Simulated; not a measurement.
# Os2As4, PBE: a self-consistent calculation at fixed positions

Program: an electronic-structure code (development build), plane waves with its own PAW datasets. The cell is strained, with displaced atoms. It was generated, and needn't be a real material.

## Input

Lengths are in Å, energies in eV and positions fractional. Keys for the starting density, mixing and convergence are left out.

```yaml
crystal:
  lattice:
    - [5.527385, 0.012046, 0.08712]
    - [0.013779, 6.240606, 0.008406]
    - [0.048502, 0.004091, 3.136218]
  atoms:
    - { symbol: Os, position: [0.987987, 0.997016, 0.01505] }
    - { symbol: Os, position: [0.495411, 0.500827, 0.498382] }
    - { symbol: As, position: [0.181027, 0.368223, 0.010486] }
    - { symbol: As, position: [0.832166, 0.630254, 0.985862] }
    - { symbol: As, position: [0.672186, 0.129011, 0.492315] }
    - { symbol: As, position: [0.332101, 0.862891, 0.500913] }
kpoints:
  mp_grid: { grid: [3, 3, 6], shift: [0.0, 0.0, 0.5] }
magnetization:
  spin_polarized: false
scf:
  occupations: { method: fermi_dirac }
  lower_state_search: "off"
hamiltonian:
  pseudopotentials: { kind: paw }
  xc: pbe
basis:
  ecutwfc: 420
```

## Result

- Free energy: -42194.6116 eV per cell, -7032.4353 eV per atom (its zero depends on the PAW datasets)
- Energy extrapolated to zero smearing: -42194.6065 eV per cell
- Valence electrons: 92
- k-points at the start of the run: 27
- Spin: not polarised

Electrons near each atom are the smooth valence density's integral over a sphere (radii in Å: Os 1.40, As 1.40). The spheres may overlap, only waves up to 11 Å⁻¹ are summed, and the values aren't ionic charges.

| Atom | Electrons |
|---|---|
| Os 1 | 14.96 |
| Os 2 | 15.00 |
| As 3 | 14.26 |
| As 4 | 14.22 |
| As 5 | 14.30 |
| As 6 | 14.21 |

Long-wave Fourier components of the smooth valence density, as the integral over the cell of the density times exp(-iG·r), in electrons:

| h k l | d, Å | Re | Im |
|---|---|---|---|
| 0 1 0 | 6.240 | -0.26 | 0.70 |
| 1 0 0 | 5.525 | -0.67 | 0.31 |
| 1 1 0 | 4.146 | 8.33 | 2.33 |
| 1 -1 0 | 4.128 | 8.41 | 1.61 |
| 0 0 1 | 3.135 | -0.10 | -1.22 |
| 0 2 0 | 3.120 | 15.1 | 0.13 |
| 0 1 1 | 2.804 | -10.3 | -1.45 |
| 0 1 -1 | 2.799 | -7.45 | 0.87 |
| 1 0 1 | 2.764 | 33.7 | 0.03 |
| 2 0 0 | 2.763 | -4.74 | 2.94 |
| 1 2 0 | 2.722 | 32.9 | 0.90 |
| 1 -2 0 | 2.712 | -32.3 | 1.84 |
| 1 0 -1 | 2.691 | 34.3 | 0.74 |
| 1 1 1 | 2.531 | -22.0 | -0.02 |

This state isn't known to be the ground state.
